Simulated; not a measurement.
# Rh4Si4, PBE: a self-consistent calculation at fixed positions

Program: an electronic-structure code (development build), plane waves with its own PAW datasets. The cell matches entry 1540903 of the Crystallography Open Database, at 0.986 times its volume per atom.

## Input

Lengths are in Å, energies in eV and positions fractional. Keys for the starting density, mixing and convergence are left out.

```yaml
crystal:
  lattice:
    - [4.566938, 0.0, 0.0]
    - [0.0, 4.54703, 0.0]
    - [2.158605, 0.0, 4.955357]
  atoms:
    - { symbol: Rh, position: [0.2, 0.8501, 0.1006] }
    - { symbol: Rh, position: [0.3, 0.3501, 0.3994] }
    - { symbol: Rh, position: [0.8, 0.1499, 0.8994] }
    - { symbol: Rh, position: [0.7, 0.6499, 0.6006] }
    - { symbol: Si, position: [0.197, 0.862, 0.606] }
    - { symbol: Si, position: [0.303, 0.362, 0.894] }
    - { symbol: Si, position: [0.803, 0.138, 0.394] }
    - { symbol: Si, position: [0.697, 0.638, 0.106] }
kpoints:
  mp_grid: { grid: [4, 4, 4], shift: [0.5, 0.5, 0.0] }
magnetization:
  spin_polarized: false
scf:
  occupations: { method: fermi_dirac }
  lower_state_search: "off"
hamiltonian:
  pseudopotentials: { kind: paw }
  xc: pbe
basis:
  ecutwfc: 420
```

## Result

- Free energy: -28160.5980 eV per cell, -3520.0747 eV per atom (its zero depends on the PAW datasets)
- Energy extrapolated to zero smearing: -28160.5886 eV per cell
- Valence electrons: 84
- k-points at the start of the run: 16
- Spin: not polarised

Electrons near each atom are the smooth valence density's integral over a sphere (radii in Å: Rh 1.40, Si 1.40). The spheres may overlap, only waves up to 11 Å⁻¹ are summed, and the values aren't ionic charges.

| Atom | Electrons |
|---|---|
| Rh 1 | 16.73 |
| Rh 2 | 16.73 |
| Rh 3 | 16.73 |
| Rh 4 | 16.73 |
| Si 5 | 3.90 |
| Si 6 | 3.90 |
| Si 7 | 3.90 |
| Si 8 | 3.90 |

Long-wave Fourier components of the smooth valence density, as its integral over the cell times exp(-iG·r), in electrons:

| h k l | d, Å | Re | Im |
|---|---|---|---|
| 1 0 1 | 4.107 | -13.8 | 0.00 |
| 0 1 1 | 3.350 | 19.3 | 0.00 |
| 0 1 -1 | 3.350 | 19.3 | 0.00 |
| 1 1 0 | 3.080 | 8.98 | 0.00 |
| 1 -1 0 | 3.080 | 8.98 | 0.00 |
| 1 1 1 | 3.048 | 30.3 | 0.00 |
| 1 -1 1 | 3.048 | -30.3 | 0.00 |
| 1 0 -1 | 2.709 | 29.2 | 0.00 |
| 0 0 2 | 2.478 | 11.2 | 0.00 |
| 1 1 -1 | 2.327 | 15.0 | 0.00 |
| 1 -1 -1 | 2.327 | -15.0 | 0.00 |
| 1 1 2 | 2.286 | -16.0 | 0.00 |
| 1 -1 2 | 2.286 | -16.0 | 0.00 |
| 0 2 0 | 2.273 | -9.96 | 0.00 |

This state isn't known to be the ground state.
